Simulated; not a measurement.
# HoInAg2, PBE: a self-consistent calculation at fixed positions

Program: an electronic-structure code (development build), plane waves with its own PAW datasets. The cell matches entry 1509820 of the Crystallography Open Database, at 0.992 times its volume per atom.

## Input

Lengths are in Å, energies in eV and positions fractional. Keys for the starting density, mixing and convergence are left out.

```yaml
crystal:
  lattice:
    - [0.0, 3.43696, 3.43696]
    - [3.43696, 0.0, 3.43696]
    - [3.43696, 3.43696, 0.0]
  atoms:
    - { symbol: Ho, position: [0.0, 0.0, 0.0] }
    - { symbol: In, position: [0.5, 0.5, 0.5] }
    - { symbol: Ag, position: [0.25, 0.25, 0.25] }
    - { symbol: Ag, position: [0.75, 0.75, 0.75] }
kpoints:
  mp_grid: { grid: [5, 5, 5], shift: [0.0, 0.0, 0.0] }
magnetization:
  spin_polarized: false
scf:
  occupations: { method: fermi_dirac }
  lower_state_search: "off"
hamiltonian:
  pseudopotentials: { kind: paw }
  xc: pbe
basis:
  ecutwfc: 420
```

## Result

- Free energy: -32097.1456 eV per cell, -8024.2864 eV per atom (its zero depends on the PAW datasets)
- Energy extrapolated to zero smearing: -32096.7728 eV per cell
- Valence electrons: 72
- k-points at the start of the run: 10
- Spin: not polarised

Electrons near each atom are the smooth valence density's integral over a sphere (radii in Å: Ho 1.40, In 1.40, Ag 1.40). The spheres may overlap, only waves up to 11 Å⁻¹ are summed, and the values aren't ionic charges.

| Atom | Electrons |
|---|---|
| Ho 1 | 19.03 |
| In 2 | 11.52 |
| Ag 3 | 18.15 |
| Ag 4 | 18.15 |

Long-wave Fourier components of the smooth valence density, as its integral over the cell times exp(-iG·r), in electrons:

| h k l | d, Å | Re | Im |
|---|---|---|---|
| 0 0 1 | 3.969 | 6.62 | 0.00 |
| 0 1 0 | 3.969 | 6.62 | 0.00 |
| 1 0 0 | 3.969 | 6.62 | 0.00 |
| 1 1 1 | 3.969 | 6.62 | 0.00 |
| 0 1 1 | 3.437 | -4.40 | 0.00 |
| 1 0 1 | 3.437 | -4.40 | 0.00 |
| 1 1 0 | 3.437 | -4.40 | 0.00 |
| 1 -1 0 | 2.430 | 38.6 | 0.00 |
| 0 1 -1 | 2.430 | 38.6 | 0.00 |
| 1 0 -1 | 2.430 | 38.6 | 0.00 |
| 1 1 2 | 2.430 | 38.6 | 0.00 |
| 1 2 1 | 2.430 | 38.6 | 0.00 |
| 2 1 1 | 2.430 | 38.6 | 0.00 |
| 0 1 2 | 2.073 | 4.88 | 0.00 |

This state isn't known to be the ground state.
